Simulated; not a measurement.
# Os2, r2SCAN with spin-orbit coupling: a self-consistent calculation at fixed positions

Program: an electronic-structure code (development build), plane waves with its own PAW datasets. The cell is a known structure type with other elements put in, then strained and with its atoms displaced. It was generated, and needn't be a real material.

## Input

Lengths are in Å, energies in eV and positions fractional. Keys for the starting density, mixing and convergence are left out.

```yaml
crystal:
  lattice:
    - [3.041755, -0.013906, -0.042851]
    - [-0.013906, 3.125367, 0.024917]
    - [-0.042851, 0.024917, 3.092095]
  atoms:
    - { symbol: Os, position: [0.023625, 0.997449, 0.997012], spin: 2, spin_axis: [-0.01386, 0.00806, 0.99987] }
    - { symbol: Os, position: [0.50411, 0.467525, 0.487662], spin: 2, spin_axis: [-0.01386, 0.00806, 0.99987] }
kpoints:
  mp_grid: { grid: [6, 6, 6], shift: [0.5, 0.0, 0.0] }
magnetization:
  noncollinear: true
  spin_orbit: true
scf:
  occupations: { method: fermi_dirac }
hamiltonian:
  pseudopotentials: { kind: paw_fr }
  xc: r2scan
basis:
  ecutwfc: 500
```

## Result

- Free energy: -22744.1226 eV per cell, -11372.0613 eV per atom (its zero depends on the PAW datasets)
- Energy extrapolated to zero smearing: -22744.0792 eV per cell
- Valence electrons: 32
- k-points at the start of the run: 108
- Spin: spinor wavefunctions, with every site's spin moment under 0.01 μB

Electrons near each atom are the smooth valence density's integral over a sphere (radii in Å: Os 1.40). The spheres may overlap, only waves up to 11 Å⁻¹ are summed, and the values aren't ionic charges.

| Atom | Electrons |
|---|---|
| Os 1 | 15.06 |
| Os 2 | 15.06 |

Long-wave Fourier components of the smooth valence density, as its integral over the cell times exp(-iG·r), in electrons:

| h k l | d, Å | Re | Im |
|---|---|---|---|
| 0 1 0 | 3.125 | 0.20 | -1.79 |
| 0 0 1 | 3.091 | 0.03 | -0.56 |
| 1 0 0 | 3.041 | -0.10 | -1.14 |
| 0 1 1 | 2.215 | 11.9 | 1.90 |
| 1 0 -1 | 2.199 | 11.9 | -1.61 |
| 1 -1 0 | 2.189 | 11.6 | -2.33 |
| 0 1 -1 | 2.180 | 11.8 | 0.73 |
| 1 1 0 | 2.170 | 11.6 | 0.27 |
| 1 0 1 | 2.138 | 11.4 | -0.44 |
| 1 -1 -1 | 1.813 | 0.13 | 0.51 |
| 1 1 -1 | 1.783 | -0.03 | -1.01 |
| 1 1 1 | 1.769 | 0.10 | -1.45 |
| 1 -1 1 | 1.761 | 0.00 | 0.03 |
| 0 2 0 | 1.562 | 5.50 | 1.23 |

This state isn't known to be the ground state.
